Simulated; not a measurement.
# F2Ga4Se4, a composed functional: a self-consistent calculation at fixed positions

Program: an electronic-structure code (development build), plane waves with its own PAW datasets. The cell is a known structure type with other elements put in, at an estimated volume. It was generated, and needn't be a real material.

## Input

Lengths are in Å, energies in eV and positions fractional. Keys for the starting density, mixing and convergence are left out.

```yaml
crystal:
  lattice:
    - [0.0, 6.727004, 0.0]
    - [6.727004, 0.0, 0.0]
    - [3.363502, 3.363502, -4.965809]
  atoms:
    - { symbol: F, position: [0.021, 0.021, 0.958] }
    - { symbol: F, position: [0.771, 0.271, 0.458] }
    - { symbol: Ga, position: [0.61, 0.41, 0.18] }
    - { symbol: Ga, position: [0.16, 0.46, 0.68] }
    - { symbol: Ga, position: [0.21, 0.41, 0.18] }
    - { symbol: Ga, position: [0.16, 0.86, 0.68] }
    - { symbol: Se, position: [0.95, 0.67, 0.66] }
    - { symbol: Se, position: [0.42, 0.64, 0.16] }
    - { symbol: Se, position: [0.39, 0.67, 0.66] }
    - { symbol: Se, position: [0.42, 0.2, 0.16] }
kpoints:
  mp_grid: { grid: [2, 2, 2], shift: [0, 0, 0] }
magnetization:
  spin_polarized: false
scf:
  occupations: { method: fermi_dirac, width: 0.0152 }
hamiltonian:
  pseudopotentials: { kind: paw }
  xc: { exchange: pbesol, correlation: pbesol, exx: { coeff: 0.102 } }
basis:
  ecutwfc: 420
```

## Result

The hybrid ran on the mesh above. Its free energy and density were then corrected to a 3×3×4 mesh, by adding the change that a PBEsol run showed between the two meshes.

- Free energy: -38303.4817 eV per cell, -3830.3482 eV per atom (its zero depends on the PAW datasets)
- Valence electrons: 130
- k-points at the start of the run: 4
- Spin: not polarised

Electrons near each atom are the smooth valence density's integral over a sphere (radii in Å: F 0.96, Ga 1.40, Se 1.40). The spheres may overlap, only waves up to 11 Å⁻¹ are summed, and the values aren't ionic charges.

| Atom | Electrons |
|---|---|
| F 1 | 6.56 |
| F 2 | 6.56 |
| Ga 3 | 13.00 |
| Ga 4 | 13.00 |
| Ga 5 | 13.00 |
| Ga 6 | 13.00 |
| Se 7 | 15.80 |
| Se 8 | 15.80 |
| Se 9 | 15.80 |
| Se 10 | 15.80 |

Long-wave Fourier components of the smooth valence density, as its integral over the cell times exp(-iG·r), in electrons:

| h k l | d, Å | Re | Im |
|---|---|---|---|
| 0 1 0 | 5.570 | -35.4 | 8.52 |
| 0 1 1 | 5.570 | -35.4 | -8.52 |
| 1 0 0 | 5.570 | -8.52 | -35.4 |
| 1 0 1 | 5.570 | -8.52 | 35.4 |
| 1 1 0 | 3.435 | 21.3 | 15.5 |
| 1 1 2 | 3.435 | 21.3 | -15.5 |
| 1 -1 1 | 3.435 | 21.3 | -15.5 |
| 1 -1 -1 | 3.435 | 21.3 | 15.5 |
| 0 2 1 | 3.364 | 17.3 | 0.00 |
| 2 0 1 | 3.364 | 17.3 | 0.00 |
| 0 1 2 | 2.970 | 36.4 | 19.7 |
| 0 1 -1 | 2.970 | 36.4 | -19.7 |
| 1 0 2 | 2.970 | -19.7 | 36.4 |
| 1 0 -1 | 2.970 | -19.7 | -36.4 |

This state isn't known to be the ground state.
